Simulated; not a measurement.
# Gd2Zn6Ge3, r2SCAN: a self-consistent calculation at fixed positions

Program: an electronic-structure code (development build), plane waves with its own PAW datasets. The cell matches entry 1533566 of the Crystallography Open Database, at 1.027 times its volume per atom.

## Input

Lengths are in Å, energies in eV and positions fractional. Keys for the starting density, mixing and convergence are left out.

```yaml
crystal:
  lattice:
    - [3.83132, 6.636041, 0.0]
    - [-3.83132, 6.636041, 0.0]
    - [0.0, 0.0, 4.065975]
  atoms:
    - { symbol: Gd, position: [0.3333, 0.3334, 0.0] }
    - { symbol: Gd, position: [0.6667, 0.6666, 0.0] }
    - { symbol: Zn, position: [0.7128, 0.2872, 0.5] }
    - { symbol: Zn, position: [0.2872, 0.0, 0.5] }
    - { symbol: Zn, position: [0.0, 0.7128, 0.5] }
    - { symbol: Ge, position: [0.3871, 0.6129, 0.5] }
    - { symbol: Ge, position: [0.6129, 0.0, 0.5] }
    - { symbol: Ge, position: [0.0, 0.3871, 0.5] }
    - { symbol: Zn, position: [0.1916, 0.8084, 0.0] }
    - { symbol: Zn, position: [0.8084, 0.0, 0.0] }
    - { symbol: Zn, position: [0.0, 0.1916, 0.0] }
kpoints:
  mp_grid: { grid: [3, 3, 5], shift: [0.0, 0.0, 0.5] }
magnetization:
  spin_polarized: false
scf:
  occupations: { method: fermi_dirac }
  lower_state_search: standard
hamiltonian:
  pseudopotentials: { kind: paw }
  xc: r2scan
basis:
  ecutwfc: 500
```

## Result

- Free energy: -51544.2942 eV per cell, -4685.8449 eV per atom (its zero depends on the PAW datasets)
- Energy extrapolated to zero smearing: -51544.1551 eV per cell
- Valence electrons: 150
- k-points at the start of the run: 23 (the crystal's symmetry wasn't imposed)
- Spin: not polarised

Electrons near each atom are the smooth valence density's integral over a sphere (radii in Å: Gd 1.40, Zn 1.40, Ge 1.40). The spheres may overlap, only waves up to 11 Å⁻¹ are summed, and the values aren't ionic charges.

| Atom | Electrons |
|---|---|
| Gd 1 | 15.83 |
| Gd 2 | 15.83 |
| Zn 3 | 11.27 |
| Zn 4 | 11.27 |
| Zn 5 | 11.27 |
| Ge 6 | 13.16 |
| Ge 7 | 13.16 |
| Ge 8 | 13.16 |
| Zn 9 | 11.45 |
| Zn 10 | 11.45 |
| Zn 11 | 11.45 |

Long-wave Fourier components of the smooth valence density, as its integral over the cell times exp(-iG·r), in electrons:

| h k l | d, Å | Re | Im |
|---|---|---|---|
| 1 1 0 | 6.636 | 2.48 | 0.00 |
| 0 1 0 | 6.636 | 2.46 | 0.00 |
| 1 0 0 | 6.636 | 2.48 | 0.00 |
| 0 0 1 | 4.066 | -7.70 | 0.00 |
| 1 2 0 | 3.831 | -3.02 | 13.9 |
| 2 1 0 | 3.831 | -3.01 | -13.8 |
| 1 -1 0 | 3.831 | -3.02 | 13.9 |
| 1 1 1 | 3.467 | 4.51 | 0.00 |
| 1 1 -1 | 3.467 | 4.51 | 0.00 |
| 0 1 1 | 3.467 | 4.50 | 0.00 |
| 0 1 -1 | 3.467 | 4.50 | 0.00 |
| 1 0 1 | 3.467 | 4.51 | 0.00 |
| 1 0 -1 | 3.467 | 4.51 | 0.00 |
| 2 2 0 | 3.318 | -9.32 | 0.00 |

This state isn't known to be the ground state.
